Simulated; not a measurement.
# V4, PBE: a self-consistent calculation at fixed positions

Program: an electronic-structure code (development build), plane waves with its own PAW datasets. The cell is strained, with displaced atoms. It was generated, and needn't be a real material.

## Input

Lengths are in Å, energies in eV and positions fractional. Keys for the starting density, mixing and convergence are left out.

```yaml
crystal:
  lattice:
    - [-2.993715, 0.021394, 2.964486]
    - [3.004899, -0.002503, 2.975671]
    - [-0.011949, 2.945633, 0.009445]
  atoms:
    - { symbol: V, position: [0.007298, 0.008616, 0.995867] }
    - { symbol: V, position: [0.005977, 0.483355, 0.498036] }
    - { symbol: V, position: [0.499792, 0.011139, 0.504116] }
    - { symbol: V, position: [0.497727, 0.50623, 0.013382] }
kpoints:
  mp_grid: { grid: [4, 4, 6], shift: [0.0, 0.0, 0.5] }
magnetization:
  spin_polarized: false
scf:
  occupations: { method: fermi_dirac, width: 0.1081 }
  lower_state_search: "off"
hamiltonian:
  pseudopotentials: { kind: paw }
  xc: pbe
basis:
  ecutwfc: 420
```

## Result

- Free energy: -11649.6939 eV per cell, -2912.4235 eV per atom (its zero depends on the PAW datasets)
- Energy extrapolated to zero smearing: -11649.5712 eV per cell
- Valence electrons: 52
- k-points at the start of the run: 48
- Spin: not polarised

Electrons near each atom are the smooth valence density's integral over a sphere (radii in Å: V 1.40). The spheres may overlap, only waves up to 11 Å⁻¹ are summed, and the values aren't ionic charges.

| Atom | Electrons |
|---|---|
| V 1 | 12.59 |
| V 2 | 12.60 |
| V 3 | 12.59 |
| V 4 | 12.58 |

Long-wave Fourier components of the smooth valence density, as its integral over the cell times exp(-iG·r), in electrons:

| h k l | d, Å | Re | Im |
|---|---|---|---|
| 0 1 0 | 4.229 | 0.02 | -1.96 |
| 1 0 0 | 4.213 | -0.02 | -1.02 |
| 1 -1 0 | 2.999 | 0.09 | 1.12 |
| 1 1 0 | 2.970 | -0.01 | -1.03 |
| 0 0 1 | 2.946 | -0.03 | -0.37 |
| 1 0 1 | 2.426 | 0.01 | 0.35 |
| 0 1 -1 | 2.418 | -0.03 | 0.09 |
| 0 1 1 | 2.416 | 0.04 | 2.14 |
| 1 0 -1 | 2.402 | 0.02 | -0.64 |
| 0 2 0 | 2.114 | 23.9 | -0.71 |
| 1 -1 1 | 2.110 | 24.0 | -0.48 |
| 2 0 0 | 2.106 | 24.0 | -0.81 |
| 1 1 1 | 2.098 | 23.8 | -1.18 |
| 1 -1 -1 | 2.093 | 23.7 | 0.37 |

This state isn't known to be the ground state.
